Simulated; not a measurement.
# Eu3Ti, PBE: a self-consistent calculation at fixed positions

Program: an electronic-structure code (development build), plane waves with its own PAW datasets. The cell is a known structure type with other elements put in, then strained and with its atoms displaced. It was generated, and needn't be a real material.

## Input

Lengths are in Å, energies in eV and positions fractional. Keys for the starting density, mixing and convergence are left out.

```yaml
crystal:
  lattice:
    - [4.957135, -0.00999, -0.0219]
    - [-0.00999, 4.623045, 0.061681]
    - [-0.0219, 0.061681, 5.046284]
  atoms:
    - { symbol: Eu, position: [0.031795, 0.531992, 0.510681] }
    - { symbol: Eu, position: [0.517544, 0.999247, 0.50096] }
    - { symbol: Eu, position: [0.478897, 0.511659, 0.007475] }
    - { symbol: Ti, position: [0.008789, 0.023497, 0.965049] }
kpoints:
  mp_grid: { grid: [4, 4, 4], shift: [0.0, 0.5, 0.5] }
magnetization:
  spin_polarized: false
scf:
  occupations: { method: fermi_dirac }
  lower_state_search: "off"
hamiltonian:
  pseudopotentials: { kind: paw }
  xc: pbe
basis:
  ecutwfc: 420
```

## Result

- Free energy: -28778.4911 eV per cell, -7194.6228 eV per atom (its zero depends on the PAW datasets)
- Energy extrapolated to zero smearing: -28777.3569 eV per cell
- Valence electrons: 63
- k-points at the start of the run: 32
- Spin: not polarised

Electrons near each atom are the smooth valence density's integral over a sphere (radii in Å: Eu 1.40, Ti 1.40). The spheres may overlap, only waves up to 11 Å⁻¹ are summed, and the values aren't ionic charges.

| Atom | Electrons |
|---|---|
| Eu 1 | 14.85 |
| Eu 2 | 14.85 |
| Eu 3 | 14.84 |
| Ti 4 | 10.58 |

Long-wave Fourier components of the smooth valence density, as its integral over the cell times exp(-iG·r), in electrons:

| h k l | d, Å | Re | Im |
|---|---|---|---|
| 0 0 1 | 5.045 | -3.87 | 2.54 |
| 1 0 0 | 4.957 | -3.69 | -3.53 |
| 0 1 0 | 4.622 | -3.26 | 2.21 |
| 1 0 -1 | 3.551 | -2.92 | -3.88 |
| 1 0 1 | 3.521 | -2.56 | 2.01 |
| 0 1 1 | 3.452 | -3.09 | -0.96 |
| 1 -1 0 | 3.387 | -2.89 | 4.08 |
| 1 1 0 | 3.374 | -1.98 | 4.26 |
| 0 1 -1 | 3.365 | -3.31 | -4.07 |
| 1 -1 -1 | 2.845 | 33.8 | 1.02 |
| 1 1 1 | 2.821 | 32.9 | -4.86 |
| 1 1 -1 | 2.788 | 32.4 | -5.65 |
| 1 -1 1 | 2.781 | 33.0 | 1.81 |
| 0 0 2 | 2.522 | 29.7 | 0.71 |

This state isn't known to be the ground state.
